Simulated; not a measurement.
# OsHg, PBE: a self-consistent calculation at fixed positions

Program: an electronic-structure code (development build), plane waves with its own PAW datasets. The system is an isolated atom, molecule or cluster in a periodic box.

## Input

Lengths are in Å, energies in eV and positions fractional. Keys for the starting density, mixing and convergence are left out.

```yaml
crystal:
  lattice:
    - [9.452823, 0.0, 0.0]
    - [0.0, 10.265133, 0.0]
    - [0.0, 0.0, 11.050064]
  atoms:
    - { symbol: Os, position: [0.886545, 0.345527, 0.926623] }
    - { symbol: Hg, position: [0.788257, 0.253154, 0.661742] }
kpoints:
  mp_grid: { grid: [1, 1, 1], shift: [0.0, 0.0, 0.0] }
magnetization:
  spin_polarized: false
scf:
  occupations: { method: fermi_dirac }
  lower_state_search: "off"
hamiltonian:
  pseudopotentials: { kind: paw }
  xc: pbe
basis:
  ecutwfc: 420
```

## Result

- Free energy: -25187.9842 eV per cell, -12593.9921 eV per atom (its zero depends on the PAW datasets)
- Energy extrapolated to zero smearing: -25187.6255 eV per cell
- Valence electrons: 36
- k-points at the start of the run: 1
- Spin: not polarised

Electrons near each atom are the smooth valence density's integral over a sphere (radii in Å: Os 1.40, Hg 1.40). The spheres may overlap, only waves up to 11 Å⁻¹ are summed, and the values aren't ionic charges.

| Atom | Electrons |
|---|---|
| Os 1 | 14.11 |
| Hg 2 | 18.44 |

Long-wave Fourier components of the smooth valence density, as its integral over the cell times exp(-iG·r), in electrons:

| h k l | d, Å | Re | Im |
|---|---|---|---|
| 0 0 1 | 11.050 | 3.63 | 23.1 |
| 0 1 0 | 10.265 | -8.94 | -31.6 |
| 1 0 0 | 9.453 | 15.8 | 28.2 |
| 0 1 1 | 7.521 | 13.8 | -5.01 |
| 0 1 -1 | 7.521 | -28.0 | 2.93 |
| 1 0 1 | 7.183 | -11.8 | 7.62 |
| 1 0 -1 | 7.183 | 26.6 | -9.44 |
| 1 1 0 | 6.954 | 19.1 | -18.8 |
| 1 -1 0 | 6.954 | -31.4 | 7.57 |
| 1 1 1 | 5.885 | 2.37 | 5.31 |
| 1 1 -1 | 5.885 | -17.3 | -24.7 |
| 1 -1 1 | 5.885 | -7.54 | -19.2 |
| 1 -1 -1 | 5.885 | 2.04 | 21.4 |
| 0 0 2 | 5.525 | 0.34 | -4.70 |

This state isn't known to be the ground state.
